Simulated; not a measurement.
# Hg3Th, r2SCAN: a self-consistent calculation at fixed positions

Program: an electronic-structure code (development build), plane waves with its own PAW datasets. The cell is a known structure type with other elements put in, at an estimated volume. It was generated, and needn't be a real material.

## Input

Lengths are in Å, energies in eV and positions fractional. Keys for the starting density, mixing and convergence are left out.

```yaml
crystal:
  lattice:
    - [4.646598, 0.0, 0.0]
    - [0.0, 4.646598, 0.0]
    - [0.0, 0.0, 4.646598]
  atoms:
    - { symbol: Hg, position: [0.0, 0.5, 0.5] }
    - { symbol: Hg, position: [0.5, 0.0, 0.5] }
    - { symbol: Hg, position: [0.5, 0.5, 0.0] }
    - { symbol: Th, position: [0.0, 0.0, 0.0] }
kpoints:
  mp_grid: { grid: [4, 4, 4], shift: [0.5, 0.5, 0.5] }
magnetization:
  spin_polarized: false
scf:
  occupations: { method: gaussian, width: 0.1491 }
  lower_state_search: "off"
hamiltonian:
  pseudopotentials: { kind: paw }
  xc: r2scan
basis:
  ecutwfc: 500
```

## Result

- Free energy: -54729.0429 eV per cell, -13682.2607 eV per atom (its zero depends on the PAW datasets)
- Energy extrapolated to zero smearing: -54729.0355 eV per cell
- Valence electrons: 72
- k-points at the start of the run: 4
- Spin: not polarised

Electrons near each atom are the smooth valence density's integral over a sphere (radii in Å: Hg 1.40, Th 1.40). The spheres may overlap, only waves up to 11 Å⁻¹ are summed, and the values aren't ionic charges.

| Atom | Electrons |
|---|---|
| Hg 1 | 18.65 |
| Hg 2 | 18.65 |
| Hg 3 | 18.65 |
| Th 4 | 8.41 |

Long-wave Fourier components of the smooth valence density, as the integral over the cell of the density times exp(-iG·r), in electrons:

| h k l | d, Å | Re | Im |
|---|---|---|---|
| 0 0 1 | 4.647 | -9.15 | 0.00 |
| 0 1 0 | 4.647 | -9.15 | 0.00 |
| 1 0 0 | 4.647 | -9.15 | 0.00 |
| 0 1 1 | 3.286 | -9.08 | 0.00 |
| 0 1 -1 | 3.286 | -9.08 | 0.00 |
| 1 0 1 | 3.286 | -9.08 | 0.00 |
| 1 0 -1 | 3.286 | -9.08 | 0.00 |
| 1 1 0 | 3.286 | -9.08 | 0.00 |
| 1 -1 0 | 3.286 | -9.08 | 0.00 |
| 1 1 1 | 2.683 | 36.6 | 0.00 |
| 1 1 -1 | 2.683 | 36.6 | 0.00 |
| 1 -1 1 | 2.683 | 36.6 | 0.00 |
| 1 -1 -1 | 2.683 | 36.6 | 0.00 |
| 0 0 2 | 2.323 | 30.8 | 0.00 |

This state isn't known to be the ground state.
